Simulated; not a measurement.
# Sb2Cd2Br2S4, Hartree-Fock: a self-consistent calculation at fixed positions

Program: an electronic-structure code (development build), plane waves with its own PAW datasets. The cell is strained, with displaced atoms. It was generated, and needn't be a real material.

## Input

Lengths are in Å, energies in eV and positions fractional. Keys for the starting density, mixing and convergence are left out.

```yaml
crystal:
  lattice:
    - [0.020066, 4.041547, 0.026849]
    - [6.282918, -1.987752, -0.112133]
    - [0.329444, -0.065019, -9.556532]
  atoms:
    - { symbol: Sb, position: [0.27461, 0.577113, 0.310446] }
    - { symbol: Sb, position: [0.719241, 0.43348, 0.681777] }
    - { symbol: Cd, position: [0.986369, 0.002782, 0.010538] }
    - { symbol: Cd, position: [0.009854, 0.002259, 0.499739] }
    - { symbol: Br, position: [0.368065, 0.730046, 0.922662] }
    - { symbol: Br, position: [0.617716, 0.262914, 0.07551] }
    - { symbol: S, position: [0.353038, 0.710002, 0.54262] }
    - { symbol: S, position: [0.644996, 0.285327, 0.446964] }
    - { symbol: S, position: [0.916604, 0.832725, 0.25682] }
    - { symbol: S, position: [0.086322, 0.173475, 0.736647] }
kpoints:
  mp_grid: { grid: [4, 2, 1], shift: [0, 0, 0] }
magnetization:
  spin_polarized: false
scf:
  occupations: { method: fermi_dirac }
hamiltonian:
  pseudopotentials: { kind: paw }
  xc: hf
basis:
  ecutwfc: 420
```

## Result

The hybrid ran on the mesh above. Its free energy and density were then corrected to a 5×3×2 mesh, by adding the change that a PBE run showed between the two meshes.

- Free energy: -38286.3469 eV per cell, -3828.6347 eV per atom (its zero depends on the PAW datasets)
- Valence electrons: 108
- k-points at the start of the run: 6
- Spin: not polarised

Electrons near each atom are the smooth valence density's integral over a sphere (radii in Å: Sb 1.40, Cd 1.40, Br 1.40, S 1.32). The spheres may overlap, only waves up to 11 Å⁻¹ are summed, and the values aren't ionic charges.

| Atom | Electrons |
|---|---|
| Sb 1 | 12.80 |
| Sb 2 | 12.76 |
| Cd 3 | 18.55 |
| Cd 4 | 18.60 |
| Br 5 | 6.19 |
| Br 6 | 6.22 |
| S 7 | 5.49 |
| S 8 | 5.45 |
| S 9 | 5.47 |
| S 10 | 5.42 |

Long-wave Fourier components of the smooth valence density, as the integral over the cell of the density times exp(-iG·r), in electrons:

| h k l | d, Å | Re | Im |
|---|---|---|---|
| 0 0 1 | 9.550 | -10.8 | -1.83 |
| 0 1 0 | 6.285 | 14.0 | 0.03 |
| 0 1 1 | 5.376 | 19.4 | -1.52 |
| 0 1 -1 | 5.133 | -0.83 | 1.50 |
| 0 0 2 | 4.775 | 21.6 | -2.71 |
| 0 1 2 | 3.898 | 28.0 | -2.50 |
| 1 0 0 | 3.859 | 23.1 | -0.08 |
| 1 -1 0 | 3.835 | 21.5 | 0.54 |
| 0 1 -2 | 3.713 | 47.3 | 0.40 |
| 1 -1 -1 | 3.594 | -8.35 | 2.53 |
| 1 0 1 | 3.581 | -10.3 | 0.60 |
| 1 0 -1 | 3.575 | 10.3 | 2.85 |
| 1 -1 1 | 3.524 | 11.2 | 2.46 |
| 0 0 3 | 3.183 | 15.0 | -1.85 |

This state isn't known to be the ground state.
